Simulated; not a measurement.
# Li2Tb2S4, r2SCAN +U: a self-consistent calculation at fixed positions

Program: an electronic-structure code (development build), plane waves with its own PAW datasets. The cell is a known structure type with other elements put in, at an estimated volume. It was generated, and needn't be a real material.

## Input

Lengths are in Å, energies in eV and positions fractional. Keys for the starting density, mixing and convergence are left out.

```yaml
crystal:
  lattice:
    - [1.84054491, 1.06263757, 6.65311528]
    - [-1.84054491, 3.1879117, 0.0]
    - [1.84054491, 5.31318583, -6.65311528]
  atoms:
    - { symbol: Li, position: [0.0, 0.5, 0.5] }
    - { symbol: Li, position: [0.5, 0.5, 0.0] }
    - { symbol: Tb, position: [0.0, 0.0, 0.0] }
    - { symbol: Tb, position: [0.5, 0.0, 0.5] }
    - { symbol: S, position: [0.031, 0.2655, 0.2345] }
    - { symbol: S, position: [0.531, 0.2655, 0.7345] }
    - { symbol: S, position: [0.469, 0.7345, 0.2655] }
    - { symbol: S, position: [0.969, 0.7345, 0.7655] }
kpoints:
  mp_grid: { grid: [4, 6, 3], shift: [0.5, 0.0, 0.0] }
magnetization:
  spin_polarized: true
scf:
  occupations: { method: fermi_dirac }
hamiltonian:
  pseudopotentials: { kind: paw }
  xc: r2scan
  hubbard: { projectors: atomic, sites: [{ species: Tb, l: f, u_eff: 2.81 }] }
basis:
  ecutwfc: 500
```

## Result

- Free energy: -23960.8147 eV per cell, -2995.1018 eV per atom (its zero depends on the PAW datasets)
- Energy extrapolated to zero smearing: -23960.8147 eV per cell
- Valence electrons: 68
- k-points at the start of the run: 36 (the crystal's symmetry wasn't imposed)
- Spin: collinear
- Total spin moment of the cell: about 0.0 μB

Electrons near each atom are the smooth valence density's integral over a sphere (radii in Å: Li 1.40, Tb 1.40, S 1.32). The spheres may overlap, only waves up to 11 Å⁻¹ are summed, and the values aren't ionic charges. The spin moments are the program's own, from other spheres that don't overlap.

| Atom | Electrons | Spin moment, μB |
|---|---|---|
| Li 1 | 2.33 | 0.00 |
| Li 2 | 2.33 | 0.00 |
| Tb 3 | 17.13 | -5.93 |
| Tb 4 | 17.13 | 5.93 |
| S 5 | 5.63 | 0.01 |
| S 6 | 5.63 | -0.01 |
| S 7 | 5.63 | -0.01 |
| S 8 | 5.63 | 0.01 |

Long-wave Fourier components of the smooth valence density, as its integral over the cell times exp(-iG·r), in electrons:

| h k l | d, Å | Re | Im |
|---|---|---|---|
| 1 0 -1 | 6.653 | 34.4 | 0.00 |
| 2 0 -2 | 3.327 | 18.0 | 0.00 |
| 0 1 0 | 3.148 | 19.0 | 0.00 |
| 1 0 1 | 3.148 | 19.0 | 0.00 |
| 0 1 2 | 3.148 | 19.0 | 0.00 |
| 0 0 2 | 3.037 | 16.0 | 0.00 |
| 1 -1 -1 | 3.037 | 16.0 | 0.00 |
| 1 1 1 | 3.037 | 16.0 | 0.00 |
| 1 1 -1 | 2.687 | 32.5 | 0.00 |
| 2 0 0 | 2.687 | 32.5 | 0.00 |
| 1 -1 -3 | 2.687 | 32.5 | 0.00 |
| 1 0 -3 | 2.491 | 12.8 | 0.00 |
| 2 -1 -2 | 2.491 | 12.8 | 0.00 |
| 2 1 0 | 2.491 | 12.8 | 0.00 |

This state isn't known to be the ground state. An open f shell has many self-consistent states, and a run often ends in a higher one.
